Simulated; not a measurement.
# O9B6, BLYP: a self-consistent calculation at fixed positions

Program: an electronic-structure code (development build), plane waves with its own PAW datasets. The cell is a slab in vacuum. It was generated, and needn't be a real material.

## Input

Lengths are in Å, energies in eV and positions fractional. Keys for the starting density, mixing and convergence are left out.

```yaml
crystal:
  lattice:
    - [4.198512, 0.0, 0.0]
    - [2.016343, -3.937116, 0.0]
    - [0.0, 0.0, 21.14368]
  atoms:
    - { symbol: O, position: [0.876256, 0.552287, 0.026639] }
    - { symbol: O, position: [0.53886, 0.617338, 0.162294] }
    - { symbol: O, position: [0.588857, 0.883709, 0.298096] }
    - { symbol: O, position: [0.436751, 0.175354, 0.055273] }
    - { symbol: O, position: [0.148718, 0.378655, 0.191786] }
    - { symbol: O, position: [0.43047, 0.460699, 0.324814] }
    - { symbol: B, position: [0.162464, 0.228191, 0.017725] }
    - { symbol: B, position: [0.221859, 0.591435, 0.150515] }
    - { symbol: B, position: [0.620821, 0.190272, 0.288129] }
    - { symbol: O, position: [0.168108, 0.983084, 0.369522] }
    - { symbol: O, position: [0.038992, 0.822872, 0.107747] }
    - { symbol: O, position: [0.838122, 0.16783, 0.224702] }
    - { symbol: B, position: [0.753372, 0.852499, 0.064621] }
    - { symbol: B, position: [0.80577, 0.417943, 0.202393] }
    - { symbol: B, position: [0.399977, 0.813216, 0.328845] }
kpoints:
  mp_grid: { grid: [5, 5, 1], shift: [0.5, 0.0, 0.0] }
magnetization:
  spin_polarized: false
scf:
  occupations: { method: fermi_dirac }
  lower_state_search: "off"
hamiltonian:
  pseudopotentials: { kind: paw }
  xc: blyp
basis:
  ecutwfc: 420
```

## Result

- Free energy: -6065.3405 eV per cell, -404.3560 eV per atom (its zero depends on the PAW datasets)
- Energy extrapolated to zero smearing: -6065.2206 eV per cell
- Valence electrons: 72
- k-points at the start of the run: 13
- Spin: not polarised

Electrons near each atom are the smooth valence density's integral over a sphere (radii in Å: O 0.95, B 1.15). The spheres may overlap, only waves up to 11 Å⁻¹ are summed, and the values aren't ionic charges.

| Atom | Electrons |
|---|---|
| O 1 | 5.94 |
| O 2 | 6.05 |
| O 3 | 6.19 |
| O 4 | 5.97 |
| O 5 | 6.01 |
| O 6 | 5.94 |
| B 7 | 4.21 |
| B 8 | 5.23 |
| B 9 | 4.42 |
| O 10 | 5.73 |
| O 11 | 6.02 |
| O 12 | 6.15 |
| B 13 | 4.32 |
| B 14 | 6.52 |
| B 15 | 6.45 |

Long-wave Fourier components of the smooth valence density, as its integral over the cell times exp(-iG·r), in electrons:

| h k l | d, Å | Re | Im |
|---|---|---|---|
| 0 0 1 | 21.144 | 19.8 | -50.8 |
| 0 0 2 | 10.572 | -12.5 | -11.6 |
| 0 0 3 | 7.048 | 9.27 | -5.03 |
| 0 0 4 | 5.286 | -1.92 | -12.2 |
| 0 0 5 | 4.229 | 2.39 | 2.38 |
| 0 1 0 | 3.937 | -1.75 | -0.44 |
| 0 1 1 | 3.871 | -7.19 | 0.34 |
| 0 1 -1 | 3.871 | -6.08 | -1.30 |
| 1 0 0 | 3.737 | -2.48 | -1.81 |
| 0 1 2 | 3.690 | 1.03 | 10.5 |
| 0 1 -2 | 3.690 | 0.37 | -5.60 |
| 1 0 1 | 3.680 | 4.34 | 7.81 |
| 1 0 -1 | 3.680 | 6.61 | -0.81 |
| 1 1 0 | 3.672 | -0.90 | -0.77 |

This state isn't known to be the ground state.
